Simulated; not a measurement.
# LaBi, HSE06: a self-consistent calculation at fixed positions

Program: an electronic-structure code (development build), plane waves with its own PAW datasets. The cell is a known structure type with other elements put in, then strained and with its atoms displaced. It was generated, and needn't be a real material.

## Input

Lengths are in Å, energies in eV and positions fractional. Keys for the starting density, mixing and convergence are left out.

```yaml
crystal:
  lattice:
    - [0.046815, 3.292149, 3.18793]
    - [3.193739, 0.012568, 3.222177]
    - [3.221925, 3.354582, -0.015618]
  atoms:
    - { symbol: La, position: [0.006364, 0.990662, 0.003641] }
    - { symbol: Bi, position: [0.490524, 0.516249, 0.496335] }
kpoints:
  mp_grid: { grid: [3, 3, 3], shift: [0, 0, 0] }
magnetization:
  spin_polarized: false
scf:
  occupations: { method: fermi_dirac }
hamiltonian:
  pseudopotentials: { kind: paw }
  xc: hse06
basis:
  ecutwfc: 420
```

## Result

The hybrid ran on the mesh above. Its free energy and density were then corrected to a 5×5×5 mesh, by adding the change that a PBE run showed between the two meshes.

- Free energy: -18657.2541 eV per cell, -9328.6270 eV per atom (its zero depends on the PAW datasets)
- Valence electrons: 26
- k-points at the start of the run: 14
- Spin: not polarised

Electrons near each atom are the smooth valence density's integral over a sphere (radii in Å: La 1.40, Bi 1.40). The spheres may overlap, only waves up to 11 Å⁻¹ are summed, and the values aren't ionic charges.

| Atom | Electrons |
|---|---|
| La 1 | 8.15 |
| Bi 2 | 13.12 |

Long-wave Fourier components of the smooth valence density, as its integral over the cell times exp(-iG·r), in electrons:

| h k l | d, Å | Re | Im |
|---|---|---|---|
| 0 0 1 | 3.777 | -4.40 | -0.36 |
| 1 1 1 | 3.754 | -4.39 | 0.17 |
| 0 1 0 | 3.735 | -4.34 | 1.32 |
| 1 0 0 | 3.683 | -4.35 | -0.79 |
| 1 0 1 | 3.316 | 13.4 | 0.45 |
| 1 1 0 | 3.212 | 12.9 | -0.28 |
| 0 1 1 | 3.184 | 12.7 | -0.52 |
| 0 1 -1 | 2.325 | 7.86 | -0.51 |
| 1 1 2 | 2.324 | 7.87 | -0.05 |
| 2 1 1 | 2.290 | 7.67 | 0.12 |
| 1 -1 0 | 2.271 | 7.48 | 0.65 |
| 1 2 1 | 2.268 | 7.47 | -0.53 |
| 1 0 -1 | 2.255 | 7.42 | 0.16 |
| 1 0 2 | 2.007 | -2.80 | -0.58 |

This state isn't known to be the ground state.
